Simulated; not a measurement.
# H2Se4, PBE: a self-consistent calculation at fixed positions

Program: an electronic-structure code (development build), plane waves with its own PAW datasets. The cell is a known structure type with other elements put in, then strained and with its atoms displaced. It was generated, and needn't be a real material.

## Input

Lengths are in Å, energies in eV and positions fractional. Keys for the starting density, mixing and convergence are left out.

```yaml
crystal:
  lattice:
    - [-0.14401, 0.152357, 5.597481]
    - [4.482958, -2.832209, 2.596983]
    - [4.729197, 2.997675, -2.840999]
  atoms:
    - { symbol: H, position: [0.993615, 0.013574, 0.997181] }
    - { symbol: H, position: [0.479677, 0.024311, 0.992261] }
    - { symbol: Se, position: [0.169213, 0.943895, 0.318799] }
    - { symbol: Se, position: [0.781896, 0.07328, 0.678339] }
    - { symbol: Se, position: [0.303804, 0.325823, 0.9163] }
    - { symbol: Se, position: [0.700721, 0.675295, 0.063679] }
kpoints:
  mp_grid: { grid: [4, 4, 4], shift: [0.0, 0.5, 0.5] }
magnetization:
  spin_polarized: false
scf:
  occupations: { method: fermi_dirac }
  lower_state_search: "off"
hamiltonian:
  pseudopotentials: { kind: paw }
  xc: pbe
basis:
  ecutwfc: 420
```

## Result

- Free energy: -21902.9494 eV per cell, -3650.4916 eV per atom (its zero depends on the PAW datasets)
- Energy extrapolated to zero smearing: -21902.8229 eV per cell
- Valence electrons: 66
- k-points at the start of the run: 32
- Spin: not polarised

Electrons near each atom are the smooth valence density's integral over a sphere (radii in Å: H 0.66, Se 1.40). The spheres may overlap, only waves up to 11 Å⁻¹ are summed, and the values aren't ionic charges.

| Atom | Electrons |
|---|---|
| H 1 | 0.67 |
| H 2 | 0.73 |
| Se 3 | 14.64 |
| Se 4 | 14.64 |
| Se 5 | 14.78 |
| Se 6 | 14.57 |

Long-wave Fourier components of the smooth valence density, as its integral over the cell times exp(-iG·r), in electrons:

| h k l | d, Å | Re | Im |
|---|---|---|---|
| 0 0 1 | 5.096 | 14.3 | 1.49 |
| 0 1 0 | 4.926 | 14.0 | -1.50 |
| 1 0 -1 | 4.892 | -0.35 | 4.15 |
| 1 1 0 | 4.665 | -0.36 | 2.15 |
| 0 1 1 | 4.599 | 0.39 | -0.13 |
| 1 0 0 | 4.197 | 0.63 | 1.40 |
| 1 1 -1 | 3.971 | 1.36 | 1.46 |
| 1 -1 -1 | 3.122 | 40.9 | 2.37 |
| 1 0 -2 | 3.104 | -41.2 | 0.06 |
| 1 1 1 | 3.079 | -41.3 | -3.22 |
| 0 1 -1 | 2.986 | -32.1 | 1.97 |
| 1 2 0 | 2.917 | 39.7 | 0.49 |
| 2 1 -1 | 2.793 | 41.5 | 3.04 |
| 0 1 2 | 2.770 | -8.22 | 1.68 |

This state isn't known to be the ground state.
